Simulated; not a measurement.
# NdB2Ru3, PBE: a self-consistent calculation at fixed positions

Program: an electronic-structure code (development build), plane waves with its own PAW datasets. The cell is a known structure type with other elements put in, then strained and with its atoms displaced. It was generated, and needn't be a real material.

## Input

Lengths are in Å, energies in eV and positions fractional. Keys for the starting density, mixing and convergence are left out.

```yaml
crystal:
  lattice:
    - [2.742175, 4.897109, -0.105304]
    - [-2.948515, 5.016239, -0.072585]
    - [-0.018015, -0.05655, 3.111055]
  atoms:
    - { symbol: Nd, position: [0.083552, 0.966094, 0.107094] }
    - { symbol: B, position: [0.334241, 0.328049, 0.032796] }
    - { symbol: B, position: [0.69604, 0.621476, 0.979551] }
    - { symbol: Ru, position: [0.508147, 0.481616, 0.396899] }
    - { symbol: Ru, position: [0.465809, 0.070428, 0.486093] }
    - { symbol: Ru, position: [0.947804, 0.497756, 0.48992] }
kpoints:
  mp_grid: { grid: [4, 4, 6], shift: [0.5, 0.0, 0.5] }
magnetization:
  spin_polarized: false
scf:
  occupations: { method: cold, width: 0.2754 }
  lower_state_search: "off"
hamiltonian:
  pseudopotentials: { kind: paw }
  xc: pbe
basis:
  ecutwfc: 420
```

## Result

- Free energy: -25277.4756 eV per cell, -4212.9126 eV per atom (its zero depends on the PAW datasets)
- Energy extrapolated to zero smearing: -25277.3984 eV per cell
- Valence electrons: 68
- k-points at the start of the run: 48
- Spin: not polarised

Electrons near each atom are the smooth valence density's integral over a sphere (radii in Å: Nd 1.40, B 1.15, Ru 1.40). The spheres may overlap, only waves up to 11 Å⁻¹ are summed, and the values aren't ionic charges.

| Atom | Electrons |
|---|---|
| Nd 1 | 11.71 |
| B 2 | 3.39 |
| B 3 | 3.21 |
| Ru 4 | 15.58 |
| Ru 5 | 15.49 |
| Ru 6 | 15.57 |

Long-wave Fourier components of the smooth valence density, as its integral over the cell times exp(-iG·r), in electrons:

| h k l | d, Å | Re | Im |
|---|---|---|---|
| 0 1 0 | 5.023 | -7.04 | -5.64 |
| 1 1 0 | 4.951 | -4.45 | -3.91 |
| 1 0 0 | 4.844 | -6.54 | -2.84 |
| 0 0 1 | 3.109 | -19.6 | -12.0 |
| 1 2 0 | 2.908 | 0.83 | 7.42 |
| 1 -1 0 | 2.843 | -0.13 | -14.9 |
| 2 1 0 | 2.804 | -0.75 | -10.5 |
| 1 1 -1 | 2.678 | 13.1 | 6.34 |
| 0 1 -1 | 2.653 | 11.0 | 3.61 |
| 1 0 -1 | 2.651 | 11.6 | -5.83 |
| 0 1 1 | 2.635 | 9.85 | 6.87 |
| 1 1 1 | 2.591 | 11.8 | -7.70 |
| 1 0 1 | 2.583 | 7.71 | -0.71 |
| 0 2 0 | 2.512 | 24.8 | -2.44 |

This state isn't known to be the ground state.
